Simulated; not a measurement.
# NbPb, r2SCAN: a self-consistent calculation at fixed positions

Program: an electronic-structure code (development build), plane waves with its own PAW datasets. The cell is a known structure type with other elements put in, then strained and with its atoms displaced. It was generated, and needn't be a real material.

## Input

Lengths are in Å, energies in eV and positions fractional. Keys for the starting density, mixing and convergence are left out.

```yaml
crystal:
  lattice:
    - [0.000833, 2.705747, 2.705601]
    - [2.703574, -0.001085, 2.707519]
    - [2.702349, 2.70644, 0.00014]
  atoms:
    - { symbol: Nb, position: [0.040879, 0.009438, 0.998578] }
    - { symbol: Pb, position: [0.44092, 0.485076, 0.613559] }
kpoints:
  mp_grid: { grid: [6, 6, 6], shift: [0.0, 0.0, 0.0] }
magnetization:
  spin_polarized: false
scf:
  occupations: { method: fermi_dirac }
  lower_state_search: "off"
hamiltonian:
  pseudopotentials: { kind: paw }
  xc: r2scan
basis:
  ecutwfc: 500
```

## Result

- Free energy: -16481.1817 eV per cell, -8240.5909 eV per atom (its zero depends on the PAW datasets)
- Energy extrapolated to zero smearing: -16481.1490 eV per cell
- Valence electrons: 27
- k-points at the start of the run: 112
- Spin: not polarised

Electrons near each atom are the smooth valence density's integral over a sphere (radii in Å: Nb 1.40, Pb 1.40). The spheres may overlap, only waves up to 11 Å⁻¹ are summed, and the values aren't ionic charges.

| Atom | Electrons |
|---|---|
| Nb 1 | 11.68 |
| Pb 2 | 12.75 |

Long-wave Fourier components of the smooth valence density, as its integral over the cell times exp(-iG·r), in electrons:

| h k l | d, Å | Re | Im |
|---|---|---|---|
| 0 1 0 | 3.125 | -0.72 | -1.16 |
| 1 1 1 | 3.124 | -0.83 | -0.22 |
| 0 0 1 | 3.123 | 1.19 | 5.24 |
| 1 0 0 | 3.122 | -0.44 | -4.68 |
| 1 0 1 | 2.707 | 12.1 | -3.71 |
| 1 1 0 | 2.707 | 11.6 | 1.11 |
| 0 1 1 | 2.703 | 11.4 | -4.15 |
| 0 1 -1 | 1.915 | 6.10 | 2.60 |
| 2 1 1 | 1.913 | 6.74 | -1.33 |
| 1 2 1 | 1.913 | 6.96 | -1.79 |
| 1 -1 0 | 1.913 | 7.09 | 0.40 |
| 1 1 2 | 1.912 | 5.49 | -4.20 |
| 1 0 -1 | 1.912 | 5.10 | 2.56 |
| 1 2 0 | 1.633 | -0.16 | -2.28 |

This state isn't known to be the ground state.
